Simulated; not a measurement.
# F4PN2, PBE: a self-consistent calculation at fixed positions

Program: an electronic-structure code (development build), plane waves with its own PAW datasets. The cell is a crystal's, with a point defect. It was generated, and needn't be a real material.

## Input

Lengths are in Å, energies in eV and positions fractional. Keys for the starting density, mixing and convergence are left out.

```yaml
crystal:
  lattice:
    - [4.268281, 2.634845, 0.047068]
    - [4.344865, -2.758547, 0.033603]
    - [-0.045117, -0.012163, -4.910996]
  atoms:
    - { symbol: F, position: [0.424309, 0.827728, 0.931053] }
    - { symbol: F, position: [0.561761, 0.165126, 0.435855] }
    - { symbol: F, position: [0.181665, 0.554573, 0.928639] }
    - { symbol: F, position: [0.817485, 0.433138, 0.420655] }
    - { symbol: P, position: [0.13133, 0.863453, 0.006027] }
    - { symbol: "N", position: [0.894236, 0.110018, 0.795889] }
    - { symbol: "N", position: [0.085166, 0.89754, 0.308849] }
kpoints:
  mp_grid: { grid: [4, 4, 4], shift: [0.5, 0.0, 0.0] }
magnetization:
  spin_polarized: false
scf:
  occupations: { method: cold, width: 0.0507 }
  lower_state_search: "off"
hamiltonian:
  pseudopotentials: { kind: paw }
  xc: pbe
basis:
  ecutwfc: 420
```

## Result

- Free energy: -4743.7384 eV per cell, -677.6769 eV per atom (its zero depends on the PAW datasets)
- Energy extrapolated to zero smearing: -4743.7363 eV per cell
- Valence electrons: 43
- k-points at the start of the run: 32
- Spin: not polarised

Electrons near each atom are the smooth valence density's integral over a sphere (radii in Å: F 0.96, P 1.39, N 1.02). The spheres may overlap, only waves up to 11 Å⁻¹ are summed, and the values aren't ionic charges.

| Atom | Electrons |
|---|---|
| F 1 | 6.89 |
| F 2 | 6.36 |
| F 3 | 6.81 |
| F 4 | 6.37 |
| P 5 | 9.91 |
| N 6 | 4.47 |
| N 7 | 4.73 |

Long-wave Fourier components of the smooth valence density, as its integral over the cell times exp(-iG·r), in electrons:

| h k l | d, Å | Re | Im |
|---|---|---|---|
| 0 0 1 | 4.910 | 2.63 | -0.20 |
| 0 1 0 | 4.630 | 2.82 | 1.66 |
| 1 0 0 | 4.512 | 2.52 | -2.06 |
| 1 1 0 | 4.305 | 9.18 | 0.33 |
| 0 1 -1 | 3.378 | 2.24 | 12.9 |
| 0 1 1 | 3.359 | -1.22 | 12.7 |
| 1 0 -1 | 3.346 | -1.47 | -13.1 |
| 1 0 1 | 3.299 | 4.09 | -14.0 |
| 1 1 -1 | 3.267 | 2.03 | -0.41 |
| 1 1 1 | 3.207 | 1.72 | -0.23 |
| 1 -1 0 | 2.696 | -13.8 | -1.12 |
| 1 2 0 | 2.564 | 9.76 | 1.34 |
| 2 1 0 | 2.504 | 10.7 | -0.17 |
| 0 0 2 | 2.455 | 8.60 | 17.8 |

This state isn't known to be the ground state.
